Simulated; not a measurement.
# O6WBa2Ni, r2SCAN: a self-consistent calculation at fixed positions

Program: an electronic-structure code (development build), plane waves with its own PAW datasets. The cell is strained, with displaced atoms. It was generated, and needn't be a real material.

## Input

Lengths are in Å, energies in eV and positions fractional. Keys for the starting density, mixing and convergence are left out.

```yaml
crystal:
  lattice:
    - [0.03128, 4.071131, 4.014871]
    - [4.07971, -0.03382, 4.079971]
    - [3.994848, 4.051369, 0.051042]
  atoms:
    - { symbol: O, position: [0.770221, 0.241022, 0.225588] }
    - { symbol: O, position: [0.232039, 0.765257, 0.235231] }
    - { symbol: O, position: [0.232363, 0.771906, 0.764739] }
    - { symbol: O, position: [0.764754, 0.231501, 0.771533] }
    - { symbol: O, position: [0.235548, 0.228427, 0.76671] }
    - { symbol: O, position: [0.772195, 0.764365, 0.239514] }
    - { symbol: W, position: [0.00073, 0.008828, 0.002398] }
    - { symbol: Ba, position: [0.253025, 0.246637, 0.240741] }
    - { symbol: Ba, position: [0.749623, 0.740803, 0.752848] }
    - { symbol: Ni, position: [0.499526, 0.502109, 0.49925] }
kpoints:
  mp_grid: { grid: [4, 4, 4], shift: [0.0, 0.5, 0.0] }
magnetization:
  spin_polarized: false
scf:
  occupations: { method: fermi_dirac }
  lower_state_search: "off"
hamiltonian:
  pseudopotentials: { kind: paw }
  xc: r2scan
basis:
  ecutwfc: 500
```

## Result

- Free energy: -31591.5864 eV per cell, -3159.1586 eV per atom (its zero depends on the PAW datasets)
- Energy extrapolated to zero smearing: -31591.5096 eV per cell
- Valence electrons: 88
- k-points at the start of the run: 32
- Spin: not polarised

Electrons near each atom are the smooth valence density's integral over a sphere (radii in Å: O 0.95, W 1.40, Ba 1.40, Ni 1.38). The spheres may overlap, only waves up to 11 Å⁻¹ are summed, and the values aren't ionic charges.

| Atom | Electrons |
|---|---|
| O 1 | 5.83 |
| O 2 | 5.79 |
| O 3 | 5.77 |
| O 4 | 5.78 |
| O 5 | 5.83 |
| O 6 | 5.78 |
| W 7 | 14.00 |
| Ba 8 | 7.40 |
| Ba 9 | 7.40 |
| Ni 10 | 17.29 |

Long-wave Fourier components of the smooth valence density, as its integral over the cell times exp(-iG·r), in electrons:

| h k l | d, Å | Re | Im |
|---|---|---|---|
| 0 1 0 | 4.736 | -2.32 | -0.31 |
| 1 1 1 | 4.684 | -1.84 | -0.67 |
| 1 0 0 | 4.635 | -2.05 | -0.12 |
| 0 0 1 | 4.605 | -1.64 | -0.21 |
| 1 0 1 | 4.078 | 24.4 | -0.30 |
| 1 1 0 | 4.021 | 24.4 | -1.32 |
| 0 1 1 | 4.020 | 24.4 | -1.39 |
| 1 2 1 | 2.885 | 18.0 | 0.01 |
| 1 -1 0 | 2.882 | 17.9 | -0.43 |
| 0 1 -1 | 2.868 | 17.8 | -1.66 |
| 2 1 1 | 2.858 | 17.8 | -0.23 |
| 1 1 2 | 2.844 | 17.6 | -0.45 |
| 1 0 -1 | 2.803 | 17.4 | 0.51 |
| 1 -1 1 | 2.470 | -7.53 | 0.01 |

This state isn't known to be the ground state.
